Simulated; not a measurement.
# Tl4C4, PBE with spin-orbit coupling: a self-consistent calculation at fixed positions

Program: an electronic-structure code (development build), plane waves with its own PAW datasets. The cell is strained, with displaced atoms. It was generated, and needn't be a real material.

## Input

Lengths are in Å, energies in eV and positions fractional. Keys for the starting density, mixing and convergence are left out.

```yaml
crystal:
  lattice:
    - [4.074013, 0.001244, -4.07497]
    - [-0.002497, 8.162567, -0.004984]
    - [4.076332, -0.00374, 4.077289]
  atoms:
    - { symbol: Tl, position: [0.083853, 0.9556, 0.006543] }
    - { symbol: Tl, position: [0.955607, 0.477449, 0.950836] }
    - { symbol: Tl, position: [0.528791, 0.029721, 0.549562] }
    - { symbol: Tl, position: [0.48176, 0.480311, 0.469307] }
    - { symbol: C, position: [0.015594, 0.294022, 0.501627] }
    - { symbol: C, position: [0.005427, 0.695905, 0.472961] }
    - { symbol: C, position: [0.491329, 0.229063, 0.944246] }
    - { symbol: C, position: [0.47272, 0.760176, 0.085538] }
kpoints:
  mp_grid: { grid: [3, 3, 3], shift: [0.5, 0.0, 0.5] }
magnetization:
  noncollinear: true
  spin_orbit: true
scf:
  occupations: { method: fermi_dirac }
hamiltonian:
  pseudopotentials: { kind: paw_fr }
  xc: pbe
basis:
  ecutwfc: 420
```

## Result

- Free energy: -46897.3726 eV per cell, -5862.1716 eV per atom (its zero depends on the PAW datasets)
- Energy extrapolated to zero smearing: -46897.2016 eV per cell
- Valence electrons: 68
- k-points at the start of the run: 14
- Spin: spinor wavefunctions, with every site's spin moment under 0.01 μB

Electrons near each atom are the smooth valence density's integral over a sphere (radii in Å: Tl 1.40, C 1.06). The spheres may overlap, only waves up to 11 Å⁻¹ are summed, and the values aren't ionic charges.

| Atom | Electrons |
|---|---|
| Tl 1 | 11.10 |
| Tl 2 | 11.08 |
| Tl 3 | 11.10 |
| Tl 4 | 11.08 |
| C 5 | 2.94 |
| C 6 | 2.91 |
| C 7 | 2.96 |
| C 8 | 2.94 |

Long-wave Fourier components of the smooth valence density, as its integral over the cell times exp(-iG·r), in electrons:

| h k l | d, Å | Re | Im |
|---|---|---|---|
| 0 1 0 | 8.163 | -2.02 | -2.10 |
| 0 0 1 | 5.766 | -0.42 | 2.84 |
| 1 0 0 | 5.762 | -1.58 | -2.93 |
| 0 1 -1 | 4.712 | -1.09 | 2.44 |
| 1 1 0 | 4.708 | -1.48 | -0.53 |
| 1 -1 0 | 4.707 | -5.62 | -8.37 |
| 0 1 1 | 4.706 | 7.21 | 5.79 |
| 0 2 0 | 4.081 | 22.7 | 5.48 |
| 1 0 -1 | 4.076 | 23.9 | -4.18 |
| 1 0 1 | 4.075 | 20.2 | -1.53 |
| 1 1 -1 | 3.648 | 3.23 | -3.11 |
| 1 -1 1 | 3.647 | 0.31 | -13.8 |
| 1 1 1 | 3.645 | 0.42 | -16.4 |
| 1 -1 -1 | 3.645 | -3.50 | -0.96 |

A later search on this cell and these settings reached a state 215 meV per atom lower, so the state above isn't the ground state.
